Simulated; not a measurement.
# NPr, r2SCAN: a self-consistent calculation at fixed positions

Program: an electronic-structure code (development build), plane waves with its own PAW datasets. The cell is a known structure type with other elements put in, at an estimated volume. It was generated, and needn't be a real material.

## Input

Lengths are in Å, energies in eV and positions fractional. Keys for the starting density, mixing and convergence are left out.

```yaml
crystal:
  lattice:
    - [0.0, 2.547149, 2.547149]
    - [2.547149, 0.0, 2.547149]
    - [2.547149, 2.547149, 0.0]
  atoms:
    - { symbol: "N", position: [0.5, 0.5, 0.5] }
    - { symbol: Pr, position: [0.0, 0.0, 0.0] }
kpoints:
  mp_grid: { grid: [6, 6, 6], shift: [0.0, 0.0, 0.0] }
magnetization:
  spin_polarized: false
scf:
  occupations: { method: fermi_dirac }
  lower_state_search: standard
hamiltonian:
  pseudopotentials: { kind: paw }
  xc: r2scan
basis:
  ecutwfc: 500
```

## Result

- Free energy: -7335.7505 eV per cell, -3667.8752 eV per atom (its zero depends on the PAW datasets)
- Energy extrapolated to zero smearing: -7335.6540 eV per cell
- Valence electrons: 18
- k-points at the start of the run: 16
- Spin: not polarised

Electrons near each atom are the smooth valence density's integral over a sphere (radii in Å: N 1.02, Pr 1.40). The spheres may overlap, only waves up to 11 Å⁻¹ are summed, and the values aren't ionic charges.

| Atom | Electrons |
|---|---|
| N 1 | 4.79 |
| Pr 2 | 10.46 |

Long-wave Fourier components of the smooth valence density, as its integral over the cell times exp(-iG·r), in electrons:

| h k l | d, Å | Re | Im |
|---|---|---|---|
| 0 1 0 | 2.941 | 1.96 | 0.00 |
| 1 0 0 | 2.941 | 1.96 | 0.00 |
| 1 1 1 | 2.941 | 1.96 | 0.00 |
| 0 0 1 | 2.941 | 1.96 | 0.00 |
| 0 1 1 | 2.547 | 7.22 | 0.00 |
| 1 0 1 | 2.547 | 7.22 | 0.00 |
| 1 1 0 | 2.547 | 7.22 | 0.00 |
| 1 2 1 | 1.801 | 3.21 | 0.00 |
| 1 -1 0 | 1.801 | 3.21 | 0.00 |
| 2 1 1 | 1.801 | 3.21 | 0.00 |
| 0 1 -1 | 1.801 | 3.21 | 0.00 |
| 1 0 -1 | 1.801 | 3.21 | 0.00 |
| 1 1 2 | 1.801 | 3.21 | 0.00 |
| 0 2 1 | 1.536 | -0.42 | 0.00 |

This state isn't known to be the ground state.
